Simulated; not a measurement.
# Se4Pb4Ba2Al2Ge2H2, PBE: a self-consistent calculation at fixed positions

Program: an electronic-structure code (development build), plane waves with its own PAW datasets. The cell is a stack of two films. It was generated, and needn't be a real material.

## Input

Lengths are in Å, energies in eV and positions fractional. Keys for the starting density, mixing and convergence are left out.

```yaml
crystal:
  lattice:
    - [4.340869, 0.021201, 0.014625]
    - [2.188794, 3.683536, 0.037539]
    - [0.08542, 0.203859, 25.216765]
  atoms:
    - { symbol: Se, position: [0.322938, 0.611914, 0.102837] }
    - { symbol: Se, position: [0.644247, 0.963905, 0.242874] }
    - { symbol: Se, position: [0.987798, 0.286231, 0.385021] }
    - { symbol: Se, position: [0.321819, 0.630134, 0.520091] }
    - { symbol: Pb, position: [0.65684, 0.970936, 0.037318] }
    - { symbol: Pb, position: [0.971064, 0.305631, 0.173581] }
    - { symbol: Pb, position: [0.313195, 0.62957, 0.311161] }
    - { symbol: Pb, position: [0.65082, 0.971844, 0.452139] }
    - { symbol: Ba, position: [0.438266, 0.468085, 0.627055] }
    - { symbol: Ba, position: [0.419804, 0.496557, 0.833955] }
    - { symbol: Al, position: [0.124057, 0.144502, 0.736951] }
    - { symbol: Al, position: [0.10558, 0.137686, 0.945206] }
    - { symbol: Ge, position: [0.748779, 0.81431, 0.716728] }
    - { symbol: Ge, position: [0.758121, 0.820045, 0.928558] }
    - { symbol: H, position: [0.109476, 0.134144, 0.601191] }
    - { symbol: H, position: [0.100157, 0.151124, 0.808242] }
kpoints:
  mp_grid: { grid: [5, 5, 1], shift: [0.5, 0.0, 0.0] }
magnetization:
  spin_polarized: false
scf:
  occupations: { method: fermi_dirac }
  lower_state_search: "off"
hamiltonian:
  pseudopotentials: { kind: paw }
  xc: pbe
basis:
  ecutwfc: 420
```

## Result

- Free energy: -91103.4528 eV per cell, -5693.9658 eV per atom (its zero depends on the PAW datasets)
- Energy extrapolated to zero smearing: -91103.3654 eV per cell
- Valence electrons: 176
- k-points at the start of the run: 13
- Spin: not polarised

Electrons near each atom are the smooth valence density's integral over a sphere (radii in Å: Se 1.40, Pb 1.40, Ba 1.40, Al 1.40, Ge 1.40, H 0.66). The spheres may overlap, only waves up to 11 Å⁻¹ are summed, and the values aren't ionic charges.

| Atom | Electrons |
|---|---|
| Se 1 | 14.99 |
| Se 2 | 14.99 |
| Se 3 | 14.97 |
| Se 4 | 14.99 |
| Pb 5 | 11.95 |
| Pb 6 | 11.89 |
| Pb 7 | 11.88 |
| Pb 8 | 11.87 |
| Ba 9 | 7.46 |
| Ba 10 | 7.40 |
| Al 11 | 2.20 |
| Al 12 | 2.09 |
| Ge 13 | 13.07 |
| Ge 14 | 13.09 |
| H 15 | 0.62 |
| H 16 | 0.68 |

Long-wave Fourier components of the smooth valence density, as its integral over the cell times exp(-iG·r), in electrons:

| h k l | d, Å | Re | Im |
|---|---|---|---|
| 0 0 1 | 25.214 | -3.08 | -25.8 |
| 0 0 2 | 12.607 | 1.73 | -0.08 |
| 0 0 3 | 8.405 | -2.46 | -9.15 |
| 0 0 4 | 6.303 | 4.20 | 9.20 |
| 0 0 5 | 5.043 | -18.6 | 0.98 |
| 0 0 6 | 4.202 | -11.9 | -9.96 |
| 1 1 0 | 3.753 | -5.70 | 21.9 |
| 1 0 0 | 3.721 | -16.3 | 11.9 |
| 1 1 1 | 3.720 | -19.8 | 2.23 |
| 1 1 -1 | 3.704 | -5.71 | 12.7 |
| 1 0 -1 | 3.682 | 6.47 | 17.9 |
| 1 0 1 | 3.680 | -8.79 | 9.09 |
| 0 1 0 | 3.672 | 1.67 | 24.8 |
| 0 1 1 | 3.643 | -4.31 | 5.98 |

This state isn't known to be the ground state.
